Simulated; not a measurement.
# Cu4S7Al4, a composed functional: a self-consistent calculation at fixed positions

Program: an electronic-structure code (development build), plane waves with its own PAW datasets. The cell is a crystal's, with a point defect. It was generated, and needn't be a real material.

## Input

Lengths are in Å, energies in eV and positions fractional. Keys for the starting density, mixing and convergence are left out.

```yaml
crystal:
  lattice:
    - [12.786442, 0.303577, -0.108413]
    - [0.090224, 3.734299, -0.000784]
    - [-0.051294, -0.001247, 6.002528]
  atoms:
    - { symbol: Cu, position: [0.449967, 0.24249, 0.403086] }
    - { symbol: Cu, position: [0.054714, 0.738068, 0.881205] }
    - { symbol: Cu, position: [0.941882, 0.259315, 0.099237] }
    - { symbol: Cu, position: [0.55059, 0.756862, 0.615464] }
    - { symbol: S, position: [0.210864, 0.740177, 0.734455] }
    - { symbol: S, position: [0.797463, 0.265402, 0.271659] }
    - { symbol: S, position: [0.709475, 0.73794, 0.770711] }
    - { symbol: Al, position: [0.131868, 0.256755, 0.490509] }
    - { symbol: Al, position: [0.360185, 0.741928, 0.976331] }
    - { symbol: Al, position: [0.631212, 0.257289, 0.008332] }
    - { symbol: Al, position: [0.867236, 0.744057, 0.499474] }
    - { symbol: S, position: [0.464731, 0.247089, 0.760149] }
    - { symbol: S, position: [0.03548, 0.728385, 0.267911] }
    - { symbol: S, position: [0.960943, 0.254445, 0.744539] }
    - { symbol: S, position: [0.536802, 0.764617, 0.245129] }
kpoints:
  mp_grid: { grid: [2, 5, 3], shift: [0.0, 0.0, 0.0] }
magnetization:
  spin_polarized: false
scf:
  occupations: { method: fermi_dirac }
  lower_state_search: "off"
hamiltonian:
  pseudopotentials: { kind: paw }
  xc: { exchange: b88, correlation: pbe }
basis:
  ecutwfc: 420
```

## Result

- Free energy: -35039.2810 eV per cell, -2335.9521 eV per atom (its zero depends on the PAW datasets)
- Energy extrapolated to zero smearing: -35039.2317 eV per cell
- Valence electrons: 130
- k-points at the start of the run: 16
- Spin: not polarised

Electrons near each atom are the smooth valence density's integral over a sphere (radii in Å: Cu 1.40, S 1.32, Al 1.40). The spheres may overlap, only waves up to 11 Å⁻¹ are summed, and the values aren't ionic charges.

| Atom | Electrons |
|---|---|
| Cu 1 | 18.71 |
| Cu 2 | 18.84 |
| Cu 3 | 19.02 |
| Cu 4 | 19.00 |
| S 5 | 5.42 |
| S 6 | 5.46 |
| S 7 | 5.37 |
| Al 8 | 1.80 |
| Al 9 | 1.77 |
| Al 10 | 1.82 |
| Al 11 | 1.90 |
| S 12 | 5.57 |
| S 13 | 5.46 |
| S 14 | 5.55 |
| S 15 | 5.48 |

Long-wave Fourier components of the smooth valence density, as its integral over the cell times exp(-iG·r), in electrons:

| h k l | d, Å | Re | Im |
|---|---|---|---|
| 1 0 0 | 12.774 | 1.22 | 6.01 |
| 2 0 0 | 6.387 | 59.5 | -1.44 |
| 0 0 1 | 6.002 | -1.16 | 8.26 |
| 1 0 -1 | 5.468 | 39.4 | 2.90 |
| 1 0 1 | 5.397 | 50.3 | 0.03 |
| 2 0 -1 | 4.411 | -25.9 | 1.66 |
| 2 0 1 | 4.337 | 22.8 | -0.68 |
| 3 0 0 | 4.258 | -6.27 | -1.37 |
| 0 1 0 | 3.731 | -1.88 | 3.54 |
| 1 1 0 | 3.628 | 0.19 | -1.10 |
| 1 -1 0 | 3.536 | -8.68 | 0.76 |
| 3 0 -1 | 3.501 | 28.9 | -0.90 |
| 3 0 1 | 3.445 | 27.4 | 5.13 |
| 2 1 0 | 3.291 | 45.2 | -2.36 |

This state isn't known to be the ground state.
